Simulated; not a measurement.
# C4Ag4S4N4, a composed functional: a self-consistent calculation at fixed positions

Program: an electronic-structure code (development build), plane waves with its own PAW datasets. The cell is strained, with displaced atoms. It was generated, and needn't be a real material.

## Input

Lengths are in Å, energies in eV and positions fractional. Keys for the starting density, mixing and convergence are left out.

```yaml
crystal:
  lattice:
    - [4.478054, 4.100912, 0.015003]
    - [4.405954, -4.021747, -0.048015]
    - [0.540404, -0.05996, -8.164508]
  atoms:
    - { symbol: C, position: [0.564358, 0.184049, 0.912183] }
    - { symbol: C, position: [0.304719, 0.940624, 0.585842] }
    - { symbol: C, position: [0.446866, 0.809822, 0.080788] }
    - { symbol: C, position: [0.693371, 0.067528, 0.412197] }
    - { symbol: Ag, position: [0.755733, 0.538363, 0.592155] }
    - { symbol: Ag, position: [0.961165, 0.753164, 0.899334] }
    - { symbol: Ag, position: [0.249749, 0.462647, 0.402242] }
    - { symbol: Ag, position: [0.031365, 0.246839, 0.101401] }
    - { symbol: S, position: [0.725412, 0.298197, 0.302252] }
    - { symbol: S, position: [0.200574, 0.77172, 0.205923] }
    - { symbol: S, position: [0.280298, 0.703401, 0.704898] }
    - { symbol: S, position: [0.795073, 0.230048, 0.793976] }
    - { symbol: "N", position: [0.377607, 0.240661, 0.948954] }
    - { symbol: "N", position: [0.266497, 0.13469, 0.552171] }
    - { symbol: "N", position: [0.635464, 0.768274, 0.047548] }
    - { symbol: "N", position: [0.732806, 0.864026, 0.455888] }
kpoints:
  mp_grid: { grid: [3, 3, 3], shift: [0.5, 0.5, 0.0] }
magnetization:
  spin_polarized: false
scf:
  occupations: { method: fermi_dirac }
  lower_state_search: "off"
hamiltonian:
  pseudopotentials: { kind: paw }
  xc: { exchange: rpw86, correlation: pbe }
basis:
  ecutwfc: 420
```

## Result

- Free energy: -36778.6721 eV per cell, -2298.6670 eV per atom (its zero depends on the PAW datasets)
- Energy extrapolated to zero smearing: -36778.6720 eV per cell
- Valence electrons: 136
- k-points at the start of the run: 14
- Spin: not polarised

Electrons near each atom are the smooth valence density's integral over a sphere (radii in Å: C 1.06, Ag 1.40, S 1.32, N 1.02). The spheres may overlap, only waves up to 11 Å⁻¹ are summed, and the values aren't ionic charges.

| Atom | Electrons |
|---|---|
| C 1 | 4.72 |
| C 2 | 4.77 |
| C 3 | 4.63 |
| C 4 | 4.61 |
| Ag 5 | 17.99 |
| Ag 6 | 17.92 |
| Ag 7 | 17.97 |
| Ag 8 | 17.89 |
| S 9 | 5.73 |
| S 10 | 5.44 |
| S 11 | 5.60 |
| S 12 | 5.59 |
| N 13 | 5.23 |
| N 14 | 5.28 |
| N 15 | 5.27 |
| N 16 | 5.13 |

Long-wave Fourier components of the smooth valence density, as its integral over the cell times exp(-iG·r), in electrons:

| h k l | d, Å | Re | Im |
|---|---|---|---|
| 0 0 1 | 8.162 | -1.05 | -0.05 |
| 1 0 0 | 6.044 | 18.9 | 1.28 |
| 0 1 0 | 5.932 | -18.0 | 0.00 |
| 1 0 1 | 4.943 | 2.17 | 0.17 |
| 0 1 1 | 4.937 | 3.02 | 0.83 |
| 1 0 -1 | 4.776 | 33.2 | 0.79 |
| 0 1 -1 | 4.670 | 35.8 | -0.42 |
| 1 1 0 | 4.431 | -11.1 | 0.32 |
| 0 0 2 | 4.081 | 25.8 | 0.59 |
| 1 -1 0 | 4.061 | 3.21 | 0.04 |
| 1 1 1 | 4.013 | 0.30 | -0.10 |
| 1 1 -1 | 3.784 | 2.04 | 1.16 |
| 1 -1 -1 | 3.659 | -33.5 | 0.59 |
| 1 -1 1 | 3.613 | 33.9 | 0.72 |

This state isn't known to be the ground state.
